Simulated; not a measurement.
# Cd2O2Ce2H2, r2SCAN: a self-consistent calculation at fixed positions

Program: an electronic-structure code (development build), plane waves with its own PAW datasets. The cell is a known structure type with other elements put in, at an estimated volume. It was generated, and needn't be a real material.

## Input

Lengths are in Å, energies in eV and positions fractional. Keys for the starting density, mixing and convergence are left out.

```yaml
crystal:
  lattice:
    - [3.73329162, 0.0, 0.0]
    - [-1.86664581, 3.23312572, 0.0]
    - [0.0, 0.0, 10.42169909]
  atoms:
    - { symbol: Cd, position: [0.3333, 0.6667, 0.00791] }
    - { symbol: Cd, position: [0.6666, 0.3333, 0.50791] }
    - { symbol: O, position: [0.0, 0.0, 0.0892] }
    - { symbol: O, position: [0.0, 0.0, 0.5892] }
    - { symbol: Ce, position: [0.3333, 0.6667, 0.3433], spin: 1.0 }
    - { symbol: Ce, position: [0.6666, 0.3333, 0.8433], spin: -1.0 }
    - { symbol: H, position: [0.0, 0.0, 0.18] }
    - { symbol: H, position: [0.0, 0.0, 0.68] }
kpoints:
  mp_grid: { grid: [6, 6, 2], shift: [0.0, 0.0, 0.0] }
magnetization:
  spin_polarized: true
scf:
  occupations: { method: cold, width: 0.0407 }
hamiltonian:
  pseudopotentials: { kind: paw }
  xc: r2scan
basis:
  ecutwfc: 500
```

## Result

- Free energy: -30879.9826 eV per cell, -3859.9978 eV per atom (its zero depends on the PAW datasets)
- Energy extrapolated to zero smearing: -30879.9833 eV per cell
- Valence electrons: 78
- k-points at the start of the run: 40
- Spin: collinear
- Total spin moment of the cell: about 0.0 μB

Electrons near each atom are the smooth valence density's integral over a sphere (radii in Å: Cd 1.40, O 0.95, Ce 1.40, H 0.66). The spheres may overlap, only waves up to 11 Å⁻¹ are summed, and the values aren't ionic charges. The spin moments are the program's own, from other spheres that don't overlap.

| Atom | Electrons | Spin moment, μB |
|---|---|---|
| Cd 1 | 19.11 | -0.01 |
| Cd 2 | 19.11 | 0.01 |
| O 3 | 5.83 | 0.00 |
| O 4 | 5.83 | 0.00 |
| Ce 5 | 9.56 | 1.13 |
| Ce 6 | 9.56 | -1.13 |
| H 7 | 1.14 | 0.00 |
| H 8 | 1.14 | 0.00 |

Long-wave Fourier components of the smooth valence density, as its integral over the cell times exp(-iG·r), in electrons:

| h k l | d, Å | Re | Im |
|---|---|---|---|
| 0 0 2 | 5.211 | 31.6 | 1.38 |
| 0 1 0 | 3.233 | -8.75 | 0.00 |
| 1 0 0 | 3.233 | -8.77 | 0.00 |
| 1 -1 0 | 3.233 | -8.77 | 0.00 |
| 0 1 1 | 3.088 | 7.93 | 19.2 |
| 0 1 -1 | 3.088 | -7.93 | 19.2 |
| 1 0 1 | 3.088 | -7.92 | -19.2 |
| 1 0 -1 | 3.088 | 7.95 | -19.2 |
| 1 -1 1 | 3.088 | 7.92 | 19.2 |
| 1 -1 -1 | 3.088 | -7.95 | 19.2 |
| 0 1 2 | 2.747 | -8.09 | -10.8 |
| 0 1 -2 | 2.747 | -8.09 | 10.8 |
| 1 0 2 | 2.747 | -8.10 | -10.8 |
| 1 0 -2 | 2.747 | -8.09 | 10.8 |

This state isn't known to be the ground state. An open f shell has many self-consistent states, and a run often ends in a higher one.
